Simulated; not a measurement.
# BaSi6, r2SCAN: a self-consistent calculation at fixed positions

Program: an electronic-structure code (development build), plane waves with its own PAW datasets. The cell is a known structure type with other elements put in, then strained and with its atoms displaced. It was generated, and needn't be a real material.

## Input

Lengths are in Å, energies in eV and positions fractional. Keys for the starting density, mixing and convergence are left out.

```yaml
crystal:
  lattice:
    - [4.96935, 0.016312, 0.002018]
    - [0.016312, 5.152907, 0.109246]
    - [0.002018, 0.109246, 5.090885]
  atoms:
    - { symbol: Ba, position: [0.995622, 0.97934, 0.049544] }
    - { symbol: Si, position: [0.16889, 0.469875, 0.453413] }
    - { symbol: Si, position: [0.562171, 0.23063, 0.49222] }
    - { symbol: Si, position: [0.771078, 0.512723, 0.462367] }
    - { symbol: Si, position: [0.476946, 0.793433, 0.502066] }
    - { symbol: Si, position: [0.410293, 0.528178, 0.203528] }
    - { symbol: Si, position: [0.462985, 0.49526, 0.764529] }
kpoints:
  mp_grid: { grid: [4, 4, 4], shift: [0.5, 0.5, 0.5] }
magnetization:
  spin_polarized: false
scf:
  occupations: { method: fermi_dirac }
  lower_state_search: "off"
hamiltonian:
  pseudopotentials: { kind: paw }
  xc: r2scan
basis:
  ecutwfc: 500
```

## Result

- Free energy: -9784.2591 eV per cell, -1397.7513 eV per atom (its zero depends on the PAW datasets)
- Energy extrapolated to zero smearing: -9784.2054 eV per cell
- Valence electrons: 34
- k-points at the start of the run: 32
- Spin: not polarised

Electrons near each atom are the smooth valence density's integral over a sphere (radii in Å: Ba 1.40, Si 1.40). The spheres may overlap, only waves up to 11 Å⁻¹ are summed, and the values aren't ionic charges.

| Atom | Electrons |
|---|---|
| Ba 1 | 7.38 |
| Si 2 | 4.91 |
| Si 3 | 4.75 |
| Si 4 | 5.12 |
| Si 5 | 4.58 |
| Si 6 | 4.83 |
| Si 7 | 4.64 |

Long-wave Fourier components of the smooth valence density, as its integral over the cell times exp(-iG·r), in electrons:

| h k l | d, Å | Re | Im |
|---|---|---|---|
| 0 1 0 | 5.149 | -3.05 | 0.88 |
| 0 0 1 | 5.087 | -3.26 | -3.44 |
| 1 0 0 | 4.969 | -1.62 | -0.90 |
| 0 1 1 | 3.699 | 6.96 | 0.34 |
| 1 1 0 | 3.587 | 6.49 | 1.39 |
| 1 -1 0 | 3.564 | 5.17 | 1.01 |
| 1 0 1 | 3.556 | 5.44 | -2.72 |
| 1 0 -1 | 3.554 | 6.36 | 1.08 |
| 0 1 -1 | 3.544 | 5.85 | 1.40 |
| 1 1 1 | 2.974 | 4.43 | 0.23 |
| 1 -1 -1 | 2.960 | 4.22 | 0.51 |
| 1 1 -1 | 2.891 | 3.40 | 1.53 |
| 1 -1 1 | 2.880 | 4.69 | -0.62 |
| 0 2 0 | 2.575 | 3.87 | 0.80 |

This state isn't known to be the ground state.
